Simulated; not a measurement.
# P2Eu2Au2, PBE: a self-consistent calculation at fixed positions

Program: an electronic-structure code (development build), plane waves with its own PAW datasets. The cell is strained, with displaced atoms. It was generated, and needn't be a real material.

## Input

Lengths are in Å, energies in eV and positions fractional. Keys for the starting density, mixing and convergence are left out.

```yaml
crystal:
  lattice:
    - [4.333739, 0.011799, 0.010916]
    - [-2.156651, 3.801994, 0.003796]
    - [0.0209, 0.020459, 8.320011]
  atoms:
    - { symbol: P, position: [0.330267, 0.663769, 0.25479] }
    - { symbol: P, position: [0.67486, 0.356675, 0.750052] }
    - { symbol: Eu, position: [0.979359, 0.002829, 0.999271] }
    - { symbol: Eu, position: [0.008662, 0.017367, 0.508397] }
    - { symbol: Au, position: [0.300902, 0.674786, 0.762492] }
    - { symbol: Au, position: [0.670616, 0.34602, 0.251892] }
kpoints:
  mp_grid: { grid: [5, 5, 2], shift: [0.0, 0.5, 0.0] }
magnetization:
  spin_polarized: false
scf:
  occupations: { method: fermi_dirac }
  lower_state_search: "off"
hamiltonian:
  pseudopotentials: { kind: paw }
  xc: pbe
basis:
  ecutwfc: 420
```

## Result

- Free energy: -45335.1337 eV per cell, -7555.8556 eV per atom (its zero depends on the PAW datasets)
- Energy extrapolated to zero smearing: -45334.2442 eV per cell
- Valence electrons: 82
- k-points at the start of the run: 26
- Spin: not polarised

Electrons near each atom are the smooth valence density's integral over a sphere (radii in Å: P 1.39, Eu 1.40, Au 1.40). The spheres may overlap, only waves up to 11 Å⁻¹ are summed, and the values aren't ionic charges.

| Atom | Electrons |
|---|---|
| P 1 | 4.55 |
| P 2 | 4.60 |
| Eu 3 | 14.69 |
| Eu 4 | 14.68 |
| Au 5 | 18.00 |
| Au 6 | 17.96 |

Long-wave Fourier components of the smooth valence density, as its integral over the cell times exp(-iG·r), in electrons:

| h k l | d, Å | Re | Im |
|---|---|---|---|
| 0 0 1 | 8.320 | 1.08 | 0.83 |
| 0 0 2 | 4.160 | -10.6 | 1.64 |
| 0 1 0 | 3.808 | 5.66 | -0.33 |
| 1 0 0 | 3.775 | 9.32 | -0.08 |
| 1 -1 0 | 3.758 | 4.33 | -0.31 |
| 0 1 1 | 3.469 | -18.8 | 3.85 |
| 0 1 -1 | 3.456 | 18.2 | 0.12 |
| 1 0 1 | 3.447 | 19.5 | 3.78 |
| 1 0 -1 | 3.429 | -20.0 | -1.91 |
| 1 -1 1 | 3.427 | -17.5 | -0.61 |
| 1 -1 -1 | 3.422 | 16.0 | 4.22 |
| 0 1 2 | 2.816 | 29.4 | -3.71 |
| 1 0 2 | 2.805 | 29.4 | -0.26 |
| 0 1 -2 | 2.802 | 32.3 | -0.02 |

This state isn't known to be the ground state.
